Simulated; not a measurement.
# O3Lu3N3, r2SCAN: a self-consistent calculation at fixed positions

Program: an electronic-structure code (development build), plane waves with its own PAW datasets. The cell is a known structure type with other elements put in, then strained and with its atoms displaced. It was generated, and needn't be a real material.

## Input

Lengths are in Å, energies in eV and positions fractional. Keys for the starting density, mixing and convergence are left out.

```yaml
crystal:
  lattice:
    - [7.79665, -0.218852, -0.15895]
    - [-4.087857, 6.874334, -0.093553]
    - [-0.087847, -0.110421, 4.39456]
  atoms:
    - { symbol: O, position: [0.000383, 0.982454, 0.469486] }
    - { symbol: Lu, position: [0.996094, 0.004941, 0.021859] }
    - { symbol: O, position: [0.340825, 0.66131, 0.509858] }
    - { symbol: O, position: [0.640542, 0.348106, 0.483396] }
    - { symbol: Lu, position: [0.349938, 0.670407, 0.98895] }
    - { symbol: Lu, position: [0.687316, 0.332682, 0.030641] }
    - { symbol: "N", position: [0.488009, 0.991213, 0.988289] }
    - { symbol: "N", position: [0.483303, 0.469469, 0.009039] }
    - { symbol: "N", position: [0.006114, 0.508548, 0.975419] }
kpoints:
  mp_grid: { grid: [3, 3, 4], shift: [0.0, 0.5, 0.0] }
magnetization:
  spin_polarized: false
scf:
  occupations: { method: fermi_dirac }
  lower_state_search: "off"
hamiltonian:
  pseudopotentials: { kind: paw }
  xc: r2scan
basis:
  ecutwfc: 500
```

## Result

- Free energy: -47084.8014 eV per cell, -5231.6446 eV per atom (its zero depends on the PAW datasets)
- Energy extrapolated to zero smearing: -47084.6372 eV per cell
- Valence electrons: 108
- k-points at the start of the run: 19
- Spin: not polarised

Electrons near each atom are the smooth valence density's integral over a sphere (radii in Å: O 0.95, Lu 1.40, N 1.02). The spheres may overlap, only waves up to 11 Å⁻¹ are summed, and the values aren't ionic charges.

| Atom | Electrons |
|---|---|
| O 1 | 5.64 |
| Lu 2 | 22.73 |
| O 3 | 5.50 |
| O 4 | 5.49 |
| Lu 5 | 23.08 |
| Lu 6 | 23.12 |
| N 7 | 4.47 |
| N 8 | 4.36 |
| N 9 | 4.51 |

Long-wave Fourier components of the smooth valence density, as its integral over the cell times exp(-iG·r), in electrons:

| h k l | d, Å | Re | Im |
|---|---|---|---|
| 1 -1 0 | 6.917 | -4.15 | 2.13 |
| 0 1 0 | 6.750 | -4.93 | -0.01 |
| 1 0 0 | 6.580 | -5.21 | 1.61 |
| 0 0 1 | 4.387 | 56.4 | -5.78 |
| 1 -2 0 | 3.997 | 70.0 | -0.57 |
| 2 -1 0 | 3.891 | 68.3 | -5.84 |
| 1 1 0 | 3.802 | 68.6 | -3.11 |
| 0 1 -1 | 3.770 | 1.91 | 1.14 |
| 1 0 -1 | 3.759 | -8.15 | 4.14 |
| 1 -1 -1 | 3.723 | -1.74 | 6.90 |
| 1 -1 1 | 3.687 | -11.4 | 0.75 |
| 0 1 1 | 3.594 | -8.07 | -3.59 |
| 1 0 1 | 3.551 | 2.35 | -0.39 |
| 2 -2 0 | 3.458 | 10.7 | 2.85 |

This state isn't known to be the ground state.
